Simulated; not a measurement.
# Ge2YbCu2, r2SCAN +U with spin-orbit coupling: a self-consistent calculation at fixed positions

Program: an electronic-structure code (development build), plane waves with its own PAW datasets. The cell is a known structure type with other elements put in, at an estimated volume. It was generated, and needn't be a real material.

## Input

Lengths are in Å, energies in eV and positions fractional. Keys for the starting density, mixing and convergence are left out.

```yaml
crystal:
  lattice:
    - [0.0, 4.020478, 0.0]
    - [4.020478, 0.0, 0.0]
    - [2.010239, 2.010239, -4.981058]
  atoms:
    - { symbol: Ge, position: [0.375, 0.375, 0.25] }
    - { symbol: Ge, position: [0.625, 0.625, 0.75] }
    - { symbol: Yb, position: [0.0, 0.0, 0.0], spin: 1, spin_axis: [0.0, 1.0, 0.0] }
    - { symbol: Cu, position: [0.75, 0.25, 0.5], spin: 1, spin_axis: [0.0, 1.0, 0.0] }
    - { symbol: Cu, position: [0.25, 0.75, 0.5], spin: 1, spin_axis: [0.0, 1.0, 0.0] }
kpoints:
  mp_grid: { grid: [5, 5, 4], shift: [0.0, 0.0, 0.0] }
magnetization:
  noncollinear: true
  spin_orbit: true
scf:
  occupations: { method: fermi_dirac }
hamiltonian:
  pseudopotentials: { kind: paw_fr }
  xc: r2scan
  hubbard:
    projectors: all-electron-ortho-atomic
    sites:
      - { species: Cu, l: d, u: 5.32, j: 0.87 }
      - { species: Yb, l: f, u: 4.9, j: 0.51 }
basis:
  ecutwfc: 500
```

## Result

- Free energy: -35642.0050 eV per cell, -7128.4010 eV per atom (its zero depends on the PAW datasets)
- Energy extrapolated to zero smearing: -35641.9684 eV per cell
- Valence electrons: 90
- k-points at the start of the run: 51
- Spin: spinor wavefunctions, with every site's spin moment under 0.01 μB

Electrons near each atom are the smooth valence density's integral over a sphere (radii in Å: Ge 1.40, Yb 1.40, Cu 1.40). The spheres may overlap, only waves up to 11 Å⁻¹ are summed, and the values aren't ionic charges.

| Atom | Electrons |
|---|---|
| Ge 1 | 13.29 |
| Ge 2 | 13.29 |
| Yb 3 | 22.07 |
| Cu 4 | 18.85 |
| Cu 5 | 18.85 |

Eigenvalues of the Hubbard occupation matrices (spin and orbital together):

- Yb 3 4f: 0.96 0.96 0.98 0.98 0.98 0.98 0.99 0.99 1.00 1.00 1.00 1.00 1.00 1.00
- Cu 4 3d: 0.97 0.97 0.97 0.97 0.97 0.97 0.98 0.98 0.99 0.99
- Cu 5 3d: 0.97 0.97 0.97 0.97 0.97 0.97 0.98 0.98 0.99 0.99

Long-wave Fourier components of the smooth valence density, as its integral over the cell times exp(-iG·r), in electrons:

| h k l | d, Å | Re | Im |
|---|---|---|---|
| 0 0 1 | 4.981 | -13.8 | 0.00 |
| 0 1 0 | 3.728 | 3.09 | 0.00 |
| 0 1 1 | 3.728 | 3.10 | 0.00 |
| 1 0 0 | 3.728 | 3.09 | 0.00 |
| 1 0 1 | 3.728 | 3.10 | 0.00 |
| 1 1 1 | 2.843 | 6.15 | 0.00 |
| 1 -1 0 | 2.843 | 6.15 | 0.00 |
| 0 1 2 | 2.560 | 27.3 | 0.00 |
| 0 1 -1 | 2.560 | 27.3 | 0.00 |
| 1 0 2 | 2.560 | 27.3 | 0.00 |
| 1 0 -1 | 2.560 | 27.3 | 0.00 |
| 0 0 2 | 2.490 | 23.8 | 0.00 |
| 1 1 0 | 2.469 | 40.9 | 0.00 |
| 1 1 2 | 2.469 | 40.9 | 0.00 |

This state isn't known to be the ground state.
